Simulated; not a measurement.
# LuNiO2, PBE: a self-consistent calculation at fixed positions

Program: an electronic-structure code (development build), plane waves with its own PAW datasets. The cell is a known structure type with other elements put in, then strained and with its atoms displaced. It was generated, and needn't be a real material.

## Input

Lengths are in Å, energies in eV and positions fractional. Keys for the starting density, mixing and convergence are left out.

```yaml
crystal:
  lattice:
    - [1.439318, 2.517065, -0.015052]
    - [-1.513827, 2.560082, 0.011778]
    - [-0.019798, -1.695527, 5.09799]
  atoms:
    - { symbol: Lu, position: [0.503594, 0.549149, 0.536003] }
    - { symbol: Ni, position: [0.033357, 0.979011, 0.005483] }
    - { symbol: O, position: [0.275227, 0.31157, 0.794086] }
    - { symbol: O, position: [0.74498, 0.726976, 0.186533] }
kpoints:
  mp_grid: { grid: [7, 7, 4], shift: [0.5, 0.0, 0.0] }
magnetization:
  spin_polarized: false
scf:
  occupations: { method: fermi_dirac }
  lower_state_search: "off"
hamiltonian:
  pseudopotentials: { kind: paw }
  xc: pbe
basis:
  ecutwfc: 420
```

## Result

- Free energy: -21706.2580 eV per cell, -5426.5645 eV per atom (its zero depends on the PAW datasets)
- Energy extrapolated to zero smearing: -21706.1753 eV per cell
- Valence electrons: 55
- k-points at the start of the run: 99
- Spin: not polarised

Electrons near each atom are the smooth valence density's integral over a sphere (radii in Å: Lu 1.40, Ni 1.38, O 0.95). The spheres may overlap, only waves up to 11 Å⁻¹ are summed, and the values aren't ionic charges.

| Atom | Electrons |
|---|---|
| Lu 1 | 23.56 |
| Ni 2 | 18.64 |
| O 3 | 5.87 |
| O 4 | 5.75 |

Long-wave Fourier components of the smooth valence density, as its integral over the cell times exp(-iG·r), in electrons:

| h k l | d, Å | Re | Im |
|---|---|---|---|
| 0 0 1 | 5.096 | -1.25 | 4.47 |
| 0 1 0 | 2.555 | -4.45 | 6.62 |
| 0 0 2 | 2.548 | 20.2 | -8.43 |
| 1 1 -1 | 2.504 | -2.66 | 1.02 |
| 1 0 0 | 2.480 | -3.85 | -2.17 |
| 0 1 -1 | 2.438 | 19.5 | 2.15 |
| 1 1 0 | 2.407 | 19.1 | -4.46 |
| 1 0 -1 | 2.405 | 19.1 | 1.79 |
| 0 1 1 | 2.156 | 28.3 | -6.14 |
| 1 1 -2 | 2.116 | 30.1 | -0.38 |
| 1 0 1 | 2.088 | 29.2 | -5.89 |
| 1 0 -2 | 1.960 | -4.06 | -5.95 |
| 0 1 -2 | 1.960 | -4.21 | 0.92 |
| 1 1 1 | 1.951 | -3.84 | 5.75 |

This state isn't known to be the ground state.
